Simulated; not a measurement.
# PtK2Cl6, PBE: a self-consistent calculation at fixed positions

Program: an electronic-structure code (development build), plane waves with its own PAW datasets. The cell is strained, with displaced atoms. It was generated, and needn't be a real material.

## Input

Lengths are in Å, energies in eV and positions fractional. Keys for the starting density, mixing and convergence are left out.

```yaml
crystal:
  lattice:
    - [0.074747, 4.794427, 4.935976]
    - [5.029929, 0.061776, 4.948948]
    - [5.01808, 4.79555, 0.073624]
  atoms:
    - { symbol: Pt, position: [0.99006, 0.011206, 0.996435] }
    - { symbol: K, position: [0.238759, 0.257871, 0.234231] }
    - { symbol: K, position: [0.740278, 0.767749, 0.738268] }
    - { symbol: Cl, position: [0.772998, 0.234061, 0.245326] }
    - { symbol: Cl, position: [0.239492, 0.759238, 0.215703] }
    - { symbol: Cl, position: [0.240796, 0.75662, 0.767384] }
    - { symbol: Cl, position: [0.754117, 0.235012, 0.779222] }
    - { symbol: Cl, position: [0.244151, 0.211687, 0.794287] }
    - { symbol: Cl, position: [0.763971, 0.750429, 0.225964] }
kpoints:
  mp_grid: { grid: [3, 3, 3], shift: [0.0, 0.0, 0.0] }
magnetization:
  spin_polarized: false
scf:
  occupations: { method: fermi_dirac }
  lower_state_search: "off"
hamiltonian:
  pseudopotentials: { kind: paw }
  xc: pbe
basis:
  ecutwfc: 420
```

## Result

- Free energy: -22085.8556 eV per cell, -2453.9840 eV per atom (its zero depends on the PAW datasets)
- Energy extrapolated to zero smearing: -22085.8554 eV per cell
- Valence electrons: 78
- k-points at the start of the run: 14
- Spin: not polarised

Electrons near each atom are the smooth valence density's integral over a sphere (radii in Å: Pt 1.40, K 1.40, Cl 1.28). The spheres may overlap, only waves up to 11 Å⁻¹ are summed, and the values aren't ionic charges.

| Atom | Electrons |
|---|---|
| Pt 1 | 17.36 |
| K 2 | 7.80 |
| K 3 | 7.80 |
| Cl 4 | 6.21 |
| Cl 5 | 6.32 |
| Cl 6 | 6.19 |
| Cl 7 | 6.39 |
| Cl 8 | 6.30 |
| Cl 9 | 6.21 |

Long-wave Fourier components of the smooth valence density, as the integral over the cell of the density times exp(-iG·r), in electrons:

| h k l | d, Å | Re | Im |
|---|---|---|---|
| 1 1 1 | 5.719 | 16.6 | 0.26 |
| 0 1 0 | 5.622 | 18.7 | -0.83 |
| 0 0 1 | 5.606 | 20.9 | 0.17 |
| 1 0 0 | 5.606 | 17.7 | 0.88 |
| 0 1 1 | 4.986 | 11.6 | 0.30 |
| 1 1 0 | 4.905 | 11.7 | -0.66 |
| 1 0 1 | 4.763 | 11.5 | -3.05 |
| 1 2 1 | 3.527 | 15.0 | -1.25 |
| 1 0 -1 | 3.466 | 15.2 | 0.01 |
| 1 1 2 | 3.466 | 15.0 | 2.21 |
| 2 1 1 | 3.438 | 14.7 | 1.04 |
| 1 -1 0 | 3.422 | 14.6 | 2.65 |
| 0 1 -1 | 3.396 | 15.3 | -3.84 |
| 1 2 2 | 3.018 | 11.6 | -0.07 |

This state isn't known to be the ground state.
